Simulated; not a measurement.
# LuIn3Mg, LDA with spin-orbit coupling: a self-consistent calculation at fixed positions

Program: an electronic-structure code (development build), plane waves with its own PAW datasets. The cell is a known structure type with other elements put in, at an estimated volume. It was generated, and needn't be a real material.

## Input

Lengths are in Å, energies in eV and positions fractional. Keys for the starting density, mixing and convergence are left out.

```yaml
crystal:
  lattice:
    - [0.0, 4.657996, 0.0]
    - [4.657996, 0.0, 0.0]
    - [2.328998, 2.328998, -6.272079]
  atoms:
    - { symbol: Lu, position: [0.0, 0.0, 0.0] }
    - { symbol: In, position: [0.6108, 0.6108, 0.7784] }
    - { symbol: In, position: [0.3892, 0.3892, 0.2216] }
    - { symbol: In, position: [0.75, 0.25, 0.5] }
    - { symbol: Mg, position: [0.25, 0.75, 0.5] }
kpoints:
  mp_grid: { grid: [4, 4, 3], shift: [0.5, 0.5, 0.0] }
magnetization:
  noncollinear: true
  spin_orbit: true
scf:
  occupations: { method: fermi_dirac }
hamiltonian:
  pseudopotentials: { kind: paw_fr }
  xc: lda
basis:
  ecutwfc: 420
```

## Result

- Free energy: -32788.3186 eV per cell, -6557.6637 eV per atom (its zero depends on the PAW datasets)
- Energy extrapolated to zero smearing: -32788.2833 eV per cell
- Valence electrons: 74
- k-points at the start of the run: 16
- Spin: spinor wavefunctions, with every site's spin moment under 0.01 μB

Electrons near each atom are the smooth valence density's integral over a sphere (radii in Å: Lu 1.40, In 1.40, Mg 1.40). The spheres may overlap, only waves up to 11 Å⁻¹ are summed, and the values aren't ionic charges.

| Atom | Electrons |
|---|---|
| Lu 1 | 22.61 |
| In 2 | 11.58 |
| In 3 | 11.58 |
| In 4 | 11.50 |
| Mg 5 | 8.89 |

Long-wave Fourier components of the smooth valence density, as its integral over the cell times exp(-iG·r), in electrons:

| h k l | d, Å | Re | Im |
|---|---|---|---|
| 0 0 1 | 6.272 | 6.18 | 0.00 |
| 0 1 0 | 4.367 | 5.19 | -1.61 |
| 0 1 1 | 4.367 | 5.20 | 1.60 |
| 1 0 0 | 4.367 | 5.19 | 1.61 |
| 1 0 1 | 4.367 | 5.20 | -1.60 |
| 1 1 1 | 3.294 | 18.7 | 0.00 |
| 1 -1 0 | 3.294 | 18.7 | 0.00 |
| 0 0 2 | 3.136 | 17.8 | 0.00 |
| 0 1 2 | 3.112 | 25.2 | -0.67 |
| 0 1 -1 | 3.112 | 25.2 | 0.66 |
| 1 0 2 | 3.112 | 25.2 | 0.67 |
| 1 0 -1 | 3.112 | 25.2 | -0.66 |
| 1 1 0 | 2.916 | 33.7 | 0.00 |
| 1 1 2 | 2.916 | 33.7 | 0.00 |

This state isn't known to be the ground state.
